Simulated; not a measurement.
# Gd2O2Cl2, HSE06: a self-consistent calculation at fixed positions

Program: an electronic-structure code (development build), plane waves with its own PAW datasets. The cell is a known structure type with other elements put in, then strained and with its atoms displaced. It was generated, and needn't be a real material.

## Input

Lengths are in Å, energies in eV and positions fractional. Keys for the starting density, mixing and convergence are left out.

```yaml
crystal:
  lattice:
    - [3.681414, -0.011473, -0.026179]
    - [-0.011473, 3.656177, 0.045182]
    - [-0.061728, 0.106534, 8.862208]
  atoms:
    - { symbol: Gd, position: [0.993349, 0.496305, 0.123856], spin: 7.0 }
    - { symbol: Gd, position: [0.50254, 0.006849, 0.88287], spin: -7.0 }
    - { symbol: O, position: [0.002187, 0.997365, 0.996527], spin: 0.0 }
    - { symbol: O, position: [0.49519, 0.487512, 0.999572], spin: 0.0 }
    - { symbol: Cl, position: [0.003058, 0.503077, 0.683797], spin: 0.0 }
    - { symbol: Cl, position: [0.496477, 0.977409, 0.318322], spin: 0.0 }
kpoints:
  mp_grid: { grid: [3, 3, 1], shift: [0, 0, 0] }
magnetization:
  spin_polarized: true
scf:
  occupations: { method: fermi_dirac }
hamiltonian:
  pseudopotentials: { kind: paw }
  xc: hse06
basis:
  ecutwfc: 420
```

## Result

The hybrid ran on the mesh above. Its free energy and density were then corrected to a 5×5×2 mesh, by adding the change that a PBE run showed between the two meshes.

- Free energy: -21977.1413 eV per cell, -3662.8569 eV per atom (its zero depends on the PAW datasets)
- Valence electrons: 62
- k-points at the start of the run: 5
- Spin: collinear
- Total spin moment of the cell: about 0.0 μB

Electrons near each atom are the smooth valence density's integral over a sphere (radii in Å: Gd 1.40, O 0.95, Cl 1.28). The spheres may overlap, only waves up to 11 Å⁻¹ are summed, and the values aren't ionic charges. The spin moments are the program's own, from other spheres that don't overlap.

| Atom | Electrons | Spin moment, μB |
|---|---|---|
| Gd 1 | 16.03 | 6.79 |
| Gd 2 | 16.17 | -6.75 |
| O 3 | 5.96 | 0.00 |
| O 4 | 5.96 | 0.00 |
| Cl 5 | 6.22 | 0.01 |
| Cl 6 | 6.22 | -0.01 |

Long-wave Fourier components of the smooth valence density, as its integral over the cell times exp(-iG·r), in electrons:

| h k l | d, Å | Re | Im |
|---|---|---|---|
| 0 0 1 | 8.860 | 30.3 | -0.29 |
| 0 0 2 | 4.430 | 5.56 | 0.28 |
| 1 0 0 | 3.681 | -0.02 | 0.28 |
| 0 1 0 | 3.655 | -0.03 | -0.39 |
| 1 0 -1 | 3.416 | -0.51 | 8.36 |
| 0 1 1 | 3.408 | 0.94 | 7.11 |
| 1 0 1 | 3.383 | -0.10 | -7.66 |
| 0 1 -1 | 3.350 | -0.28 | -9.32 |
| 0 0 3 | 2.953 | 2.29 | 1.07 |
| 0 1 2 | 2.854 | 0.83 | 24.3 |
| 1 0 -2 | 2.851 | -1.18 | 24.6 |
| 1 0 2 | 2.812 | -0.63 | -24.3 |
| 0 1 -2 | 2.786 | 1.02 | -25.0 |
| 1 -1 0 | 2.602 | -15.4 | -0.41 |

This state isn't known to be the ground state.
